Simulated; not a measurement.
# CrS2Li, B3LYP: a self-consistent calculation at fixed positions

Program: an electronic-structure code (development build), plane waves with its own PAW datasets. The cell is strained, with displaced atoms. It was generated, and needn't be a real material.

## Input

Lengths are in Å, energies in eV and positions fractional. Keys for the starting density, mixing and convergence are left out.

```yaml
crystal:
  lattice:
    - [1.751951, 3.039686, 0.05235]
    - [-1.721453, 3.022078, 0.037608]
    - [0.025679, 0.090469, 6.033551]
  atoms:
    - { symbol: Cr, position: [0.018594, 0.978714, 0.01708], spin: 3.0 }
    - { symbol: S, position: [0.336572, 0.351026, 0.220885] }
    - { symbol: S, position: [0.655878, 0.684133, 0.779743] }
    - { symbol: Li, position: [0.984556, 0.011623, 0.507099] }
kpoints:
  mp_grid: { grid: [4, 4, 2], shift: [0, 0, 0] }
magnetization:
  spin_polarized: true
scf:
  occupations: { method: gaussian, width: 0.1599 }
hamiltonian:
  pseudopotentials: { kind: paw }
  xc: b3lyp
basis:
  ecutwfc: 420
```

## Result

The hybrid ran on the mesh above. Its free energy and density were then corrected to a 6×6×3 mesh, by adding the change that a BLYP run showed between the two meshes.

- Free energy: -5406.9491 eV per cell, -1351.7373 eV per atom (its zero depends on the PAW datasets)
- Valence electrons: 29
- k-points at the start of the run: 20
- Spin: collinear
- Total spin moment of the cell: about 3.0 μB

Electrons near each atom are the smooth valence density's integral over a sphere (radii in Å: Cr 1.40, S 1.32, Li 1.40). The spheres may overlap, only waves up to 11 Å⁻¹ are summed, and the values aren't ionic charges. The spin moments are the program's own, from other spheres that don't overlap.

| Atom | Electrons | Spin moment, μB |
|---|---|---|
| Cr 1 | 13.43 | 2.68 |
| S 2 | 5.57 | -0.04 |
| S 3 | 5.47 | -0.05 |
| Li 4 | 2.70 | 0.00 |

Long-wave Fourier components of the smooth valence density, as the integral over the cell of the density times exp(-iG·r), in electrons:

| h k l | d, Å | Re | Im |
|---|---|---|---|
| 0 0 1 | 6.031 | 11.6 | -1.19 |
| 1 1 0 | 3.030 | 8.73 | 0.44 |
| 1 0 0 | 3.026 | 8.23 | -0.99 |
| 0 0 2 | 3.016 | 5.91 | -2.15 |
| 0 1 0 | 3.001 | 8.40 | 1.40 |
| 1 1 1 | 2.740 | 10.6 | -1.08 |
| 1 0 1 | 2.729 | 2.59 | -2.15 |
| 0 1 1 | 2.695 | 2.84 | 0.93 |
| 1 0 -1 | 2.681 | 10.1 | -0.25 |
| 0 1 -1 | 2.678 | 9.90 | 1.76 |
| 1 1 -1 | 2.676 | 2.72 | 1.31 |
| 1 1 2 | 2.170 | 10.4 | -1.69 |
| 1 0 2 | 2.160 | 8.74 | -2.33 |
| 0 1 2 | 2.135 | 8.88 | -0.83 |

This state isn't known to be the ground state. The atoms' spin moments are those before the correction to the finer mesh. A hybrid can settle in a wrong state on a partly filled d or f shell, so these values are doubtful.
